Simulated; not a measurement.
# SnLiPd2, PBE: a self-consistent calculation at fixed positions

Program: an electronic-structure code (development build), plane waves with its own PAW datasets. The cell matches entry 1538716 of the Crystallography Open Database, at 1.035 times its volume per atom.

## Input

Lengths are in Å, energies in eV and positions fractional. Keys for the starting density, mixing and convergence are left out.

```yaml
crystal:
  lattice:
    - [0.0, 3.168064, 3.168064]
    - [3.168064, 0.0, 3.168064]
    - [3.168064, 3.168064, 0.0]
  atoms:
    - { symbol: Sn, position: [0.0, 0.0, 0.0] }
    - { symbol: Li, position: [0.5, 0.5, 0.5] }
    - { symbol: Pd, position: [0.25, 0.25, 0.25] }
    - { symbol: Pd, position: [0.75, 0.75, 0.75] }
kpoints:
  mp_grid: { grid: [5, 5, 5], shift: [0.0, 0.0, 0.0] }
magnetization:
  spin_polarized: false
scf:
  occupations: { method: fermi_dirac, width: 0.0384 }
  lower_state_search: "off"
hamiltonian:
  pseudopotentials: { kind: paw }
  xc: pbe
basis:
  ecutwfc: 420
```

## Result

- Free energy: -20177.1829 eV per cell, -5044.2957 eV per atom (its zero depends on the PAW datasets)
- Energy extrapolated to zero smearing: -20177.1776 eV per cell
- Valence electrons: 53
- k-points at the start of the run: 10
- Spin: not polarised

Electrons near each atom are the smooth valence density's integral over a sphere (radii in Å: Sn 1.40, Li 1.40, Pd 1.40). The spheres may overlap, only waves up to 11 Å⁻¹ are summed, and the values aren't ionic charges.

| Atom | Electrons |
|---|---|
| Sn 1 | 12.40 |
| Li 2 | 2.95 |
| Pd 3 | 17.30 |
| Pd 4 | 17.30 |

Long-wave Fourier components of the smooth valence density, as its integral over the cell times exp(-iG·r), in electrons:

| h k l | d, Å | Re | Im |
|---|---|---|---|
| 0 0 1 | 3.658 | 7.35 | 0.00 |
| 0 1 0 | 3.658 | 7.35 | 0.00 |
| 1 0 0 | 3.658 | 7.35 | 0.00 |
| 1 1 1 | 3.658 | 7.35 | 0.00 |
| 0 1 1 | 3.168 | -13.9 | 0.00 |
| 1 0 1 | 3.168 | -13.9 | 0.00 |
| 1 1 0 | 3.168 | -13.9 | 0.00 |
| 0 1 -1 | 2.240 | 24.9 | 0.00 |
| 1 0 -1 | 2.240 | 24.9 | 0.00 |
| 1 1 2 | 2.240 | 24.9 | 0.00 |
| 1 2 1 | 2.240 | 24.9 | 0.00 |
| 1 -1 0 | 2.240 | 24.9 | 0.00 |
| 2 1 1 | 2.240 | 24.9 | 0.00 |
| 0 1 2 | 1.910 | 3.43 | 0.00 |

This state isn't known to be the ground state.
